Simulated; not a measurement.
# Cl6HfSn4, r2SCAN: a self-consistent calculation at fixed positions

Program: an electronic-structure code (development build), plane waves with its own PAW datasets. The cell is a slab in vacuum. It was generated, and needn't be a real material.

## Input

Lengths are in Å, energies in eV and positions fractional. Keys for the starting density, mixing and convergence are left out.

```yaml
crystal:
  lattice:
    - [6.356098, 0.0, 0.0]
    - [0.512133, 6.42298, 0.0]
    - [0.0, 0.0, 22.65368477]
  atoms:
    - { symbol: Cl, position: [0.201988, 0.736955, 0.43726777] }
    - { symbol: Cl, position: [0.900867, 0.382633, 0.3752149] }
    - { symbol: Hf, position: [0.049774, 0.056492, 0.40468898] }
    - { symbol: Cl, position: [0.440499, 0.299626, 0.6202882] }
    - { symbol: Cl, position: [0.917745, 0.131153, 0.49589564] }
    - { symbol: Cl, position: [0.345044, 0.218392, 0.43170876] }
    - { symbol: Cl, position: [0.758745, 0.901565, 0.37789741] }
    - { symbol: Sn, position: [0.624878, 0.566569, 0.4944204] }
    - { symbol: Sn, position: [0.733106, 0.859903, 0.6247851] }
    - { symbol: Sn, position: [0.437389, 0.886436, 0.54516124] }
    - { symbol: Sn, position: [0.910423, 0.538168, 0.57345458] }
kpoints:
  mp_grid: { grid: [3, 3, 1], shift: [0.0, 0.0, 0.0] }
magnetization:
  spin_polarized: false
scf:
  occupations: { method: fermi_dirac }
  lower_state_search: "off"
hamiltonian:
  pseudopotentials: { kind: paw }
  xc: r2scan
efield:
  axis: 3
  dipole_correction: true
  amplitude: 0.168
basis:
  ecutwfc: 500
```

## Result

- Free energy: -46394.7373 eV per cell, -4217.7034 eV per atom (its zero depends on the PAW datasets)
- Energy extrapolated to zero smearing: -46394.7253 eV per cell
- Valence electrons: 124
- k-points at the start of the run: 5
- Spin: not polarised

Electrons near each atom are the smooth valence density's integral over a sphere (radii in Å: Cl 1.28, Hf 1.40, Sn 1.40). The spheres may overlap, only waves up to 11 Å⁻¹ are summed, and the values aren't ionic charges.

| Atom | Electrons |
|---|---|
| Cl 1 | 6.34 |
| Cl 2 | 6.30 |
| Hf 3 | 24.40 |
| Cl 4 | 6.13 |
| Cl 5 | 6.35 |
| Cl 6 | 6.32 |
| Cl 7 | 6.34 |
| Sn 8 | 12.25 |
| Sn 9 | 12.26 |
| Sn 10 | 12.23 |
| Sn 11 | 12.28 |

Long-wave Fourier components of the smooth valence density, as its integral over the cell times exp(-iG·r), in electrons:

| h k l | d, Å | Re | Im |
|---|---|---|---|
| 0 0 1 | 22.654 | -105 | -5.92 |
| 0 0 2 | 11.327 | 58.1 | 10.0 |
| 0 0 3 | 7.551 | -6.49 | -10.7 |
| 0 1 0 | 6.423 | 19.0 | 6.08 |
| 1 0 0 | 6.336 | 14.4 | 14.8 |
| 0 1 1 | 6.179 | -25.2 | -17.0 |
| 0 1 -1 | 6.179 | -3.22 | 4.91 |
| 1 0 1 | 6.102 | -20.0 | -29.1 |
| 1 0 -1 | 6.102 | -1.13 | 7.84 |
| 0 0 4 | 5.663 | -27.6 | 7.14 |
| 0 1 2 | 5.587 | 19.9 | 24.6 |
| 0 1 -2 | 5.587 | -15.3 | -12.8 |
| 1 0 2 | 5.530 | 16.3 | 29.6 |
| 1 0 -2 | 5.530 | -15.4 | -26.5 |

This state isn't known to be the ground state.
